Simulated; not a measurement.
# Br, PBE: a self-consistent calculation at fixed positions

Program: an electronic-structure code (development build), plane waves with its own PAW datasets. The system is an isolated atom, molecule or cluster in a periodic box.

## Input

Lengths are in Å, energies in eV and positions fractional. Keys for the starting density, mixing and convergence are left out.

```yaml
crystal:
  lattice:
    - [11.355383, 0.0, 0.0]
    - [0.0, 11.168066, 0.0]
    - [0.0, 0.0, 11.053356]
  atoms:
    - { symbol: Br, position: [0.609272, 0.748369, 0.348819] }
kpoints:
  mp_grid: { grid: [1, 1, 1], shift: [0.0, 0.0, 0.0] }
magnetization:
  spin_polarized: false
scf:
  occupations: { method: methfessel_paxton, width: 0.0671 }
  lower_state_search: "off"
hamiltonian:
  pseudopotentials: { kind: paw }
  xc: pbe
basis:
  ecutwfc: 420
```

## Result

- Free energy: -2781.5838 eV per cell, -2781.5838 eV per atom (its zero depends on the PAW datasets)
- Energy extrapolated to zero smearing: -2781.5766 eV per cell
- Valence electrons: 7
- k-points at the start of the run: 1
- Spin: not polarised

Electrons near each atom are the smooth valence density's integral over a sphere (radii in Å: Br 1.40). The spheres may overlap, only waves up to 11 Å⁻¹ are summed, and the values aren't ionic charges.

| Atom | Electrons |
|---|---|
| Br 1 | 5.71 |

Long-wave Fourier components of the smooth valence density, as its integral over the cell times exp(-iG·r), in electrons:

| h k l | d, Å | Re | Im |
|---|---|---|---|
| 1 0 0 | 11.355 | -5.06 | 4.15 |
| 0 1 0 | 11.168 | -0.07 | 6.54 |
| 0 0 1 | 11.053 | -3.80 | -5.31 |
| 1 1 0 | 7.962 | -3.83 | -4.77 |
| 1 -1 0 | 7.962 | 3.93 | 4.69 |
| 1 0 1 | 7.920 | 5.90 | 1.59 |
| 1 0 -1 | 7.920 | -0.40 | -6.10 |
| 0 1 1 | 7.856 | 5.00 | -3.50 |
| 0 1 -1 | 7.856 | -4.92 | -3.60 |
| 1 1 1 | 6.461 | -1.54 | 5.50 |
| 1 1 -1 | 6.461 | 5.70 | -0.32 |
| 1 -1 1 | 6.461 | 1.43 | -5.53 |
| 1 -1 -1 | 6.461 | -5.69 | 0.43 |
| 2 0 0 | 5.678 | 1.06 | -5.28 |

This state isn't known to be the ground state.
